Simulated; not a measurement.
# Yb2Pt6, PBE: a self-consistent calculation at fixed positions

Program: an electronic-structure code (development build), plane waves with its own PAW datasets. The cell matches entry 1539219 of the Crystallography Open Database, at 1.028 times its volume per atom.

## Input

Lengths are in Å, energies in eV and positions fractional. Keys for the starting density, mixing and convergence are left out.

```yaml
crystal:
  lattice:
    - [4.0919747, 4.0919747, 0.0]
    - [4.0919747, -4.0919747, 0.0]
    - [0.0, 0.0, 4.0919747]
  atoms:
    - { symbol: Yb, position: [0.0, 0.0, 0.0], spin: 1.0 }
    - { symbol: Yb, position: [0.5, 0.5, 0.0], spin: 1.0 }
    - { symbol: Pt, position: [0.25, 0.75, 0.5] }
    - { symbol: Pt, position: [0.75, 0.25, 0.5] }
    - { symbol: Pt, position: [0.25, 0.25, 0.5] }
    - { symbol: Pt, position: [0.75, 0.75, 0.5] }
    - { symbol: Pt, position: [0.0, 0.5, 0.0] }
    - { symbol: Pt, position: [0.5, 0.0, 0.0] }
kpoints:
  mp_grid: { grid: [3, 3, 5], shift: [0.0, 0.0, 0.0] }
magnetization:
  spin_polarized: true
scf:
  occupations: { method: cold, width: 0.0112 }
hamiltonian:
  pseudopotentials: { kind: paw }
  xc: pbe
basis:
  ecutwfc: 420
```

## Result

- Free energy: -102734.1543 eV per cell, -12841.7693 eV per atom (its zero depends on the PAW datasets)
- Energy extrapolated to zero smearing: -102734.1542 eV per cell
- Valence electrons: 156
- k-points at the start of the run: 9
- Spin: collinear
- Total spin moment of the cell: about 1.2 μB

Electrons near each atom are the smooth valence density's integral over a sphere (radii in Å: Yb 1.40, Pt 1.40). The spheres may overlap, only waves up to 11 Å⁻¹ are summed, and the values aren't ionic charges. The spin moments are the program's own, from other spheres that don't overlap.

| Atom | Electrons | Spin moment, μB |
|---|---|---|
| Yb 1 | 22.29 | 0.50 |
| Yb 2 | 22.29 | 0.50 |
| Pt 3 | 16.98 | 0.03 |
| Pt 4 | 16.98 | 0.03 |
| Pt 5 | 16.98 | 0.03 |
| Pt 6 | 16.98 | 0.03 |
| Pt 7 | 16.99 | 0.03 |
| Pt 8 | 16.99 | 0.03 |

Long-wave Fourier components of the smooth valence density, as its integral over the cell times exp(-iG·r), in electrons:

| h k l | d, Å | Re | Im |
|---|---|---|---|
| 0 0 1 | 4.092 | 11.1 | 0.00 |
| 1 1 0 | 4.092 | 11.1 | 0.00 |
| 1 -1 0 | 4.092 | 11.1 | 0.00 |
| 0 2 0 | 2.893 | 11.1 | 0.00 |
| 1 1 1 | 2.893 | 11.1 | 0.00 |
| 1 1 -1 | 2.893 | 11.1 | 0.00 |
| 1 -1 1 | 2.893 | 11.1 | 0.00 |
| 1 -1 -1 | 2.893 | 11.1 | 0.00 |
| 2 0 0 | 2.893 | 11.1 | 0.00 |
| 2 0 1 | 2.362 | 77.1 | 0.00 |
| 2 0 -1 | 2.362 | 77.1 | 0.00 |
| 0 2 1 | 2.362 | 77.1 | 0.00 |
| 0 2 -1 | 2.362 | 77.1 | 0.00 |
| 0 0 2 | 2.046 | 63.9 | 0.00 |

This state isn't known to be the ground state.
